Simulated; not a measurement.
# SmO3V, r2SCAN: a self-consistent calculation at fixed positions

Program: an electronic-structure code (development build), plane waves with its own PAW datasets. The cell is a known structure type with other elements put in, at an estimated volume. It was generated, and needn't be a real material.

## Input

Lengths are in Å, energies in eV and positions fractional. Keys for the starting density, mixing and convergence are left out.

```yaml
crystal:
  lattice:
    - [3.841314, 0.0, 0.0]
    - [0.0, 3.841314, 0.0]
    - [0.0, 0.0, 3.841314]
  atoms:
    - { symbol: Sm, position: [0.0, 0.0, 0.0] }
    - { symbol: O, position: [0.5, 0.5, 0.0] }
    - { symbol: O, position: [0.0, 0.5, 0.5] }
    - { symbol: O, position: [0.5, 0.0, 0.5] }
    - { symbol: V, position: [0.5, 0.5, 0.5] }
kpoints:
  mp_grid: { grid: [5, 5, 5], shift: [0.0, 0.0, 0.0] }
magnetization:
  spin_polarized: false
scf:
  occupations: { method: tetrahedron }
hamiltonian:
  pseudopotentials: { kind: paw }
  xc: r2scan
basis:
  ecutwfc: 500
```

## Result

- Free energy: -12883.6175 eV per cell, -2576.7235 eV per atom (its zero depends on the PAW datasets)
- Valence electrons: 47
- k-points at the start of the run: 63 (the crystal's symmetry wasn't imposed)
- Spin: not polarised

Electrons near each atom are the smooth valence density's integral over a sphere (radii in Å: Sm 1.40, O 0.95, V 1.40). The spheres may overlap, only waves up to 11 Å⁻¹ are summed, and the values aren't ionic charges.

| Atom | Electrons |
|---|---|
| Sm 1 | 13.62 |
| O 2 | 5.78 |
| O 3 | 5.78 |
| O 4 | 5.78 |
| V 5 | 13.57 |

Long-wave Fourier components of the smooth valence density, as the integral over the cell of the density times exp(-iG·r), in electrons:

| h k l | d, Å | Re | Im |
|---|---|---|---|
| 0 0 1 | 3.841 | -4.03 | 0.00 |
| 0 1 0 | 3.841 | -4.03 | 0.00 |
| 1 0 0 | 3.841 | -4.03 | 0.00 |
| 0 1 1 | 2.716 | 11.3 | 0.00 |
| 0 1 -1 | 2.716 | 11.3 | 0.00 |
| 1 0 1 | 2.716 | 11.3 | 0.00 |
| 1 0 -1 | 2.716 | 11.3 | 0.00 |
| 1 1 0 | 2.716 | 11.3 | 0.00 |
| 1 -1 0 | 2.716 | 11.3 | 0.00 |
| 1 1 1 | 2.218 | 10.2 | 0.00 |
| 1 1 -1 | 2.218 | 10.2 | 0.00 |
| 1 -1 1 | 2.218 | 10.2 | 0.00 |
| 1 -1 -1 | 2.218 | 10.2 | 0.00 |
| 0 0 2 | 1.921 | 18.7 | 0.00 |

This state isn't known to be the ground state. Spin polarisation was switched off, and a magnetic state may lie much lower.
